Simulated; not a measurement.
# Nb2N2, PBE: a self-consistent calculation at fixed positions

Program: an electronic-structure code (development build), plane waves with its own PAW datasets. The cell is a known structure type with other elements put in, at an estimated volume. It was generated, and needn't be a real material.

## Input

Lengths are in Å, energies in eV and positions fractional. Keys for the starting density, mixing and convergence are left out.

```yaml
crystal:
  lattice:
    - [4.38414146, 2.19207073, 2.19207073]
    - [2.19207073, 4.38414146, 2.19207073]
    - [2.19207073, 2.19207073, 4.38414146]
  atoms:
    - { symbol: Nb, position: [0.0, 0.0, 0.0], spin: 2.0 }
    - { symbol: Nb, position: [0.5, 0.5, 0.5], spin: 2.0 }
    - { symbol: "N", position: [0.25, 0.25, 0.25] }
    - { symbol: "N", position: [0.75, 0.75, 0.75] }
kpoints:
  mp_grid: { grid: [7, 7, 7], shift: [0.0, 0.0, 0.0] }
magnetization:
  spin_polarized: true
scf:
  occupations: { method: fermi_dirac, width: 0.0163 }
hamiltonian:
  pseudopotentials: { kind: paw }
  xc: pbe
basis:
  ecutwfc: 420
```

## Result

- Free energy: -9876.3908 eV per cell, -2469.0977 eV per atom (its zero depends on the PAW datasets)
- Energy extrapolated to zero smearing: -9876.3893 eV per cell
- Valence electrons: 36
- k-points at the start of the run: 44
- Spin: collinear, with every site's spin moment under 0.01 μB

Electrons near each atom are the smooth valence density's integral over a sphere (radii in Å: Nb 1.40, N 1.02). The spheres may overlap, only waves up to 11 Å⁻¹ are summed, and the values aren't ionic charges.

| Atom | Electrons |
|---|---|
| Nb 1 | 11.79 |
| Nb 2 | 11.79 |
| N 3 | 5.10 |
| N 4 | 5.10 |

Long-wave Fourier components of the smooth valence density, as its integral over the cell times exp(-iG·r), in electrons:

| h k l | d, Å | Re | Im |
|---|---|---|---|
| 1 0 1 | 2.531 | 5.16 | 0.00 |
| 2 2 2 | 2.531 | 5.16 | 0.00 |
| 0 1 1 | 2.531 | 5.16 | 0.00 |
| 1 1 0 | 2.531 | 5.16 | 0.00 |
| 1 1 2 | 2.192 | 13.6 | 0.00 |
| 2 1 1 | 2.192 | 13.6 | 0.00 |
| 1 2 1 | 2.192 | 13.6 | 0.00 |
| 3 2 3 | 1.550 | 6.29 | 0.00 |
| 0 1 -1 | 1.550 | 6.29 | 0.00 |
| 1 0 -1 | 1.550 | 6.29 | 0.00 |
| 1 -1 0 | 1.550 | 6.29 | 0.00 |
| 2 3 3 | 1.550 | 6.29 | 0.00 |
| 3 3 2 | 1.550 | 6.29 | 0.00 |
| 2 1 3 | 1.322 | 0.83 | 0.00 |

This state isn't known to be the ground state.
